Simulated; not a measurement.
# NOH, r2SCAN: a self-consistent calculation at fixed positions

Program: an electronic-structure code (development build), plane waves with its own PAW datasets. The system is an isolated atom, molecule or cluster in a periodic box.

## Input

Lengths are in Å, energies in eV and positions fractional. Keys for the starting density, mixing and convergence are left out.

```yaml
crystal:
  lattice:
    - [11.034607, 0.0, 0.0]
    - [0.0, 10.196441, 0.0]
    - [0.0, 0.0, 10.396767]
  atoms:
    - { symbol: "N", position: [0.581996595, 0.46389743, 0.476133974], spin: 2.0 }
    - { symbol: O, position: [0.488459955, 0.53610257, 0.527634837] }
    - { symbol: H, position: [0.418003405, 0.525476546, 0.472365163] }
kpoints:
  mp_grid: { grid: [1, 1, 1], shift: [0.0, 0.0, 0.0] }
magnetization:
  spin_polarized: true
scf:
  occupations: { method: gaussian, width: 0.0264 }
hamiltonian:
  pseudopotentials: { kind: paw }
  xc: r2scan
basis:
  ecutwfc: 500
```

## Result

- Free energy: -964.8355 eV per cell, -321.6118 eV per atom (its zero depends on the PAW datasets)
- Energy extrapolated to zero smearing: -964.8355 eV per cell
- Valence electrons: 12
- k-points at the start of the run: 1
- Spin: collinear
- Total spin moment of the cell: about 2.0 μB

Electrons near each atom are the smooth valence density's integral over a sphere (radii in Å: N 1.02, O 0.95, H 0.66). The spheres may overlap, only waves up to 11 Å⁻¹ are summed, and the values aren't ionic charges. The spin moments are the program's own, from other spheres that don't overlap.

| Atom | Electrons | Spin moment, μB |
|---|---|---|
| N 1 | 4.70 | 0.88 |
| O 2 | 5.95 | 0.10 |
| H 3 | 1.02 | 0.02 |

Long-wave Fourier components of the smooth valence density, as its integral over the cell times exp(-iG·r), in electrons:

| h k l | d, Å | Re | Im |
|---|---|---|---|
| 1 0 0 | 11.035 | -10.9 | 1.67 |
| 0 0 1 | 10.397 | -11.4 | 0.21 |
| 0 1 0 | 10.196 | -11.3 | 0.36 |
| 1 0 1 | 7.567 | 10.8 | -1.90 |
| 1 0 -1 | 7.567 | 9.95 | -1.27 |
| 1 1 0 | 7.489 | 10.9 | -2.03 |
| 1 -1 0 | 7.489 | 9.53 | -1.05 |
| 0 1 1 | 7.280 | 10.3 | -0.55 |
| 0 1 -1 | 7.280 | 11.1 | -0.15 |
| 1 1 1 | 6.077 | -10.4 | 2.17 |
| 1 1 -1 | 6.077 | -10.3 | 1.70 |
| 1 -1 1 | 6.077 | -9.80 | 1.36 |
| 1 -1 -1 | 6.077 | -8.34 | 0.62 |
| 2 0 0 | 5.517 | 8.10 | -2.44 |

This state isn't known to be the ground state.
